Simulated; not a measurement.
# Ba2Ti2O6, r2SCAN: a self-consistent calculation at fixed positions

Program: an electronic-structure code (development build), plane waves with its own PAW datasets. The cell matches entry 1513252 of the Crystallography Open Database, at 0.990 times its volume per atom.

## Input

Lengths are in Å, energies in eV and positions fractional. Keys for the starting density, mixing and convergence are left out.

```yaml
crystal:
  lattice:
    - [3.97712494, 0.0, 4.02765501]
    - [0.0, 3.97712494, 0.0]
    - [3.97712494, 0.0, -4.02765501]
  atoms:
    - { symbol: Ba, position: [0.0, 0.0, 0.0] }
    - { symbol: Ba, position: [0.5, 0.0, 0.5] }
    - { symbol: Ti, position: [0.488, 0.5, 0.012] }
    - { symbol: Ti, position: [0.988, 0.5, 0.512] }
    - { symbol: O, position: [0.2715, 0.5, 0.2285] }
    - { symbol: O, position: [0.7715, 0.5, 0.7285] }
    - { symbol: O, position: [0.2665, 0.5, 0.7335] }
    - { symbol: O, position: [0.7665, 0.5, 0.2335] }
    - { symbol: O, position: [0.0165, 0.0, 0.4835] }
    - { symbol: O, position: [0.5165, 0.0, 0.9835] }
kpoints:
  mp_grid: { grid: [3, 5, 3], shift: [0.5, 0.0, 0.5] }
magnetization:
  spin_polarized: true
scf:
  occupations: { method: fermi_dirac }
hamiltonian:
  pseudopotentials: { kind: paw }
  xc: r2scan
basis:
  ecutwfc: 500
```

## Result

- Free energy: -20367.5055 eV per cell, -2036.7505 eV per atom (its zero depends on the PAW datasets)
- Energy extrapolated to zero smearing: -20367.5055 eV per cell
- Valence electrons: 80
- k-points at the start of the run: 12
- Spin: collinear, with every site's spin moment under 0.01 μB

Electrons near each atom are the smooth valence density's integral over a sphere (radii in Å: Ba 1.40, Ti 1.40, O 0.95). The spheres may overlap, only waves up to 11 Å⁻¹ are summed, and the values aren't ionic charges.

| Atom | Electrons |
|---|---|
| Ba 1 | 7.44 |
| Ba 2 | 7.44 |
| Ti 3 | 12.02 |
| Ti 4 | 12.02 |
| O 5 | 5.80 |
| O 6 | 5.80 |
| O 7 | 5.75 |
| O 8 | 5.75 |
| O 9 | 5.75 |
| O 10 | 5.75 |

Long-wave Fourier components of the smooth valence density, as its integral over the cell times exp(-iG·r), in electrons:

| h k l | d, Å | Re | Im |
|---|---|---|---|
| 1 0 -1 | 4.028 | -16.9 | -1.13 |
| 0 1 0 | 3.977 | -17.0 | 0.00 |
| 1 0 1 | 3.977 | -17.0 | 0.00 |
| 0 0 2 | 2.830 | 11.2 | -4.46 |
| 1 1 -1 | 2.830 | 11.2 | 4.46 |
| 1 -1 -1 | 2.830 | 11.2 | 4.46 |
| 2 0 0 | 2.830 | 11.2 | 4.46 |
| 1 1 1 | 2.812 | 10.9 | 0.00 |
| 1 -1 1 | 2.812 | 10.9 | 0.00 |
| 0 1 2 | 2.306 | 13.7 | 6.73 |
| 0 1 -2 | 2.306 | 13.7 | -6.73 |
| 2 1 0 | 2.306 | 13.7 | -6.73 |
| 2 -1 0 | 2.306 | 13.7 | -6.73 |
| 2 0 -2 | 2.014 | 27.6 | -5.40 |

This state isn't known to be the ground state.
